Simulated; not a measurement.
# Sn4Rh4, BLYP: a self-consistent calculation at fixed positions

Program: an electronic-structure code (development build), plane waves with its own PAW datasets. The cell matches entry 1538742 of the Crystallography Open Database, at 0.983 times its volume per atom.

## Input

Lengths are in Å, energies in eV and positions fractional. Keys for the starting density, mixing and convergence are left out.

```yaml
crystal:
  lattice:
    - [5.10442822, 0.0, 0.0]
    - [0.0, 5.10442822, 0.0]
    - [0.0, 0.0, 5.10442822]
  atoms:
    - { symbol: Sn, position: [0.841, 0.841, 0.841] }
    - { symbol: Sn, position: [0.659, 0.159, 0.341] }
    - { symbol: Sn, position: [0.341, 0.659, 0.159] }
    - { symbol: Sn, position: [0.159, 0.341, 0.659] }
    - { symbol: Rh, position: [0.142, 0.142, 0.142] }
    - { symbol: Rh, position: [0.358, 0.858, 0.642] }
    - { symbol: Rh, position: [0.642, 0.358, 0.858] }
    - { symbol: Rh, position: [0.858, 0.642, 0.358] }
kpoints:
  mp_grid: { grid: [4, 4, 4], shift: [0.0, 0.0, 0.0] }
magnetization:
  spin_polarized: false
scf:
  occupations: { method: tetrahedron }
  lower_state_search: "off"
hamiltonian:
  pseudopotentials: { kind: paw }
  xc: blyp
basis:
  ecutwfc: 420
```

## Result

- Free energy: -49832.0029 eV per cell, -6229.0004 eV per atom (its zero depends on the PAW datasets)
- Valence electrons: 124
- k-points at the start of the run: 11
- Spin: not polarised

Electrons near each atom are the smooth valence density's integral over a sphere (radii in Å: Sn 1.40, Rh 1.40). The spheres may overlap, only waves up to 11 Å⁻¹ are summed, and the values aren't ionic charges.

| Atom | Electrons |
|---|---|
| Sn 1 | 12.54 |
| Sn 2 | 12.54 |
| Sn 3 | 12.54 |
| Sn 4 | 12.54 |
| Rh 5 | 16.45 |
| Rh 6 | 16.45 |
| Rh 7 | 16.45 |
| Rh 8 | 16.45 |

Long-wave Fourier components of the smooth valence density, as its integral over the cell times exp(-iG·r), in electrons:

| h k l | d, Å | Re | Im |
|---|---|---|---|
| 0 1 1 | 3.609 | 0.00 | -7.01 |
| 0 1 -1 | 3.609 | 0.00 | -7.01 |
| 1 0 1 | 3.609 | 0.00 | -7.01 |
| 1 0 -1 | 3.609 | 0.00 | 7.01 |
| 1 1 0 | 3.609 | 0.00 | -7.01 |
| 1 -1 0 | 3.609 | 0.00 | -7.01 |
| 1 1 1 | 2.947 | 15.6 | 0.90 |
| 1 1 -1 | 2.947 | 15.6 | -0.90 |
| 1 -1 1 | 2.947 | 15.6 | -0.90 |
| 1 -1 -1 | 2.947 | 15.6 | 0.90 |
| 0 0 2 | 2.552 | -19.4 | 0.00 |
| 0 2 0 | 2.552 | -19.4 | 0.00 |
| 2 0 0 | 2.552 | -19.4 | 0.00 |
| 0 1 2 | 2.283 | 0.00 | -7.60 |

This state isn't known to be the ground state.
